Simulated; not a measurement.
# EuPtGe3, r2SCAN +U with spin-orbit coupling: a self-consistent calculation at fixed positions

Program: an electronic-structure code (development build), plane waves with its own PAW datasets. The cell is strained, with displaced atoms. It was generated, and needn't be a real material.

## Input

Lengths are in Å, energies in eV and positions fractional. Keys for the starting density, mixing and convergence are left out.

```yaml
crystal:
  lattice:
    - [-0.017219, 4.527842, 0.000629]
    - [4.500879, -0.017219, 0.00926]
    - [2.231392, 2.254602, -5.043101]
  atoms:
    - { symbol: Eu, position: [0.956143, 0.962715, 0.978793], spin: 7, spin_axis: [0.37453, 0.37843, -0.84647] }
    - { symbol: Pt, position: [0.686649, 0.608419, 0.661608] }
    - { symbol: Ge, position: [0.341185, 0.441193, 0.267956] }
    - { symbol: Ge, position: [0.806489, 0.269843, 0.426375] }
    - { symbol: Ge, position: [0.200867, 0.68203, 0.49249] }
kpoints:
  mp_grid: { grid: [4, 5, 4], shift: [0.0, 0.0, 0.0] }
magnetization:
  noncollinear: true
  spin_orbit: true
scf:
  occupations: { method: fermi_dirac }
hamiltonian:
  pseudopotentials: { kind: paw_fr }
  xc: r2scan
  hubbard:
    projectors: all-electron-ortho-atomic
    sites: [{ species: Eu, l: f, u_eff: 4.98 }]
basis:
  ecutwfc: 500
```

## Result

- Free energy: -34173.1793 eV per cell, -6834.6359 eV per atom (its zero depends on the PAW datasets)
- Energy extrapolated to zero smearing: -34173.1525 eV per cell
- Valence electrons: 77
- k-points at the start of the run: 80
- Spin: spinor wavefunctions
- Total spin moment of the cell: about (2.6, 2.6, -5.9) μB

Electrons near each atom are the smooth valence density's integral over a sphere (radii in Å: Eu 1.40, Pt 1.40, Ge 1.40). The spheres may overlap, only waves up to 11 Å⁻¹ are summed, and the values aren't ionic charges. The spin moments are the program's own, under a smooth weight round each atom that overlaps its neighbours', so an atom can show some of a neighbour's spin and they needn't add up to the total.

| Atom | Electrons | Spin moment (x, y, z), μB |
|---|---|---|
| Eu 1 | 14.83 | 2.45, 2.48, -5.54 |
| Pt 2 | 17.32 | -0.01, -0.01, 0.01 |
| Ge 3 | 13.72 | 0.00, 0.00, 0.01 |
| Ge 4 | 13.32 | 0.00, 0.00, 0.01 |
| Ge 5 | 14.03 | 0.00, 0.00, 0.01 |

Eigenvalues of the Hubbard occupation matrices (spin and orbital together):

- Eu 1 4f: 0.00 0.00 0.00 0.00 0.00 0.00 0.00 0.99 0.99 0.99 0.99 1.00 1.00 1.00

Long-wave Fourier components of the smooth valence density, as its integral over the cell times exp(-iG·r), in electrons:

| h k l | d, Å | Re | Im |
|---|---|---|---|
| 0 0 1 | 5.048 | -18.6 | -3.38 |
| 1 0 0 | 4.132 | 7.65 | 6.35 |
| 1 0 1 | 4.131 | -8.22 | 0.23 |
| 0 1 0 | 4.117 | -15.4 | 6.45 |
| 0 1 1 | 4.104 | 8.21 | 2.34 |
| 1 -1 0 | 3.204 | 8.80 | 4.37 |
| 1 1 1 | 3.180 | 11.7 | -0.82 |
| 1 -1 1 | 2.709 | 30.6 | 4.74 |
| 1 -1 -1 | 2.702 | 10.0 | -6.22 |
| 1 0 -1 | 2.701 | 17.6 | -1.78 |
| 1 0 2 | 2.701 | 22.5 | 9.60 |
| 0 1 -1 | 2.701 | 30.6 | -4.95 |
| 1 1 0 | 2.694 | 21.5 | 5.83 |
| 0 1 2 | 2.690 | 27.5 | 11.2 |

This state isn't known to be the ground state.
